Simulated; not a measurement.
# K2F6NNa, r2SCAN: a self-consistent calculation at fixed positions

Program: an electronic-structure code (development build), plane waves with its own PAW datasets. The cell is a known structure type with other elements put in, then strained and with its atoms displaced. It was generated, and needn't be a real material.

## Input

Lengths are in Å, energies in eV and positions fractional. Keys for the starting density, mixing and convergence are left out.

```yaml
crystal:
  lattice:
    - [-0.040926, 4.139705, 4.218638]
    - [4.149897, -0.075655, 4.253367]
    - [4.067438, 4.091974, 0.006805]
  atoms:
    - { symbol: K, position: [0.254437, 0.244923, 0.249551] }
    - { symbol: K, position: [0.747773, 0.750319, 0.758148] }
    - { symbol: F, position: [0.755965, 0.238194, 0.241514] }
    - { symbol: F, position: [0.235825, 0.768568, 0.245734] }
    - { symbol: F, position: [0.24214, 0.768522, 0.760783] }
    - { symbol: F, position: [0.756892, 0.234043, 0.767495] }
    - { symbol: F, position: [0.24232, 0.233824, 0.762592] }
    - { symbol: F, position: [0.761552, 0.749094, 0.2465] }
    - { symbol: "N", position: [0.99041, 0.007385, 0.000844] }
    - { symbol: Na, position: [0.505027, 0.49266, 0.506159] }
kpoints:
  mp_grid: { grid: [4, 4, 4], shift: [0.0, 0.5, 0.5] }
magnetization:
  spin_polarized: false
scf:
  occupations: { method: fermi_dirac, width: 0.0382 }
  lower_state_search: "off"
hamiltonian:
  pseudopotentials: { kind: paw }
  xc: r2scan
basis:
  ecutwfc: 500
```

## Result

- Free energy: -9815.5758 eV per cell, -981.5576 eV per atom (its zero depends on the PAW datasets)
- Energy extrapolated to zero smearing: -9815.5758 eV per cell
- Valence electrons: 74
- k-points at the start of the run: 32
- Spin: not polarised

Electrons near each atom are the smooth valence density's integral over a sphere (radii in Å: K 1.40, F 0.96, N 1.02, Na 1.40). The spheres may overlap, only waves up to 11 Å⁻¹ are summed, and the values aren't ionic charges.

| Atom | Electrons |
|---|---|
| K 1 | 7.80 |
| K 2 | 7.80 |
| F 3 | 6.60 |
| F 4 | 6.60 |
| F 5 | 6.60 |
| F 6 | 6.60 |
| F 7 | 6.59 |
| F 8 | 6.60 |
| N 9 | 3.85 |
| Na 10 | 8.64 |

Long-wave Fourier components of the smooth valence density, as its integral over the cell times exp(-iG·r), in electrons:

| h k l | d, Å | Re | Im |
|---|---|---|---|
| 0 1 0 | 4.891 | -0.31 | -0.47 |
| 1 0 0 | 4.838 | -1.90 | 0.46 |
| 1 1 1 | 4.773 | -1.59 | 0.18 |
| 0 0 1 | 4.762 | -1.13 | 0.17 |
| 1 1 0 | 4.232 | 10.8 | -0.47 |
| 1 0 1 | 4.152 | 10.8 | -0.23 |
| 0 1 1 | 4.128 | 10.9 | 0.03 |
| 0 1 -1 | 2.974 | 8.76 | -0.56 |
| 1 -1 0 | 2.972 | 8.77 | -1.79 |
| 1 2 1 | 2.970 | 8.81 | -0.61 |
| 2 1 1 | 2.954 | 8.56 | -0.55 |
| 1 0 -1 | 2.941 | 8.54 | 0.78 |
| 1 1 2 | 2.885 | 8.52 | 0.08 |
| 1 2 0 | 2.561 | -2.47 | -0.64 |

This state isn't known to be the ground state.
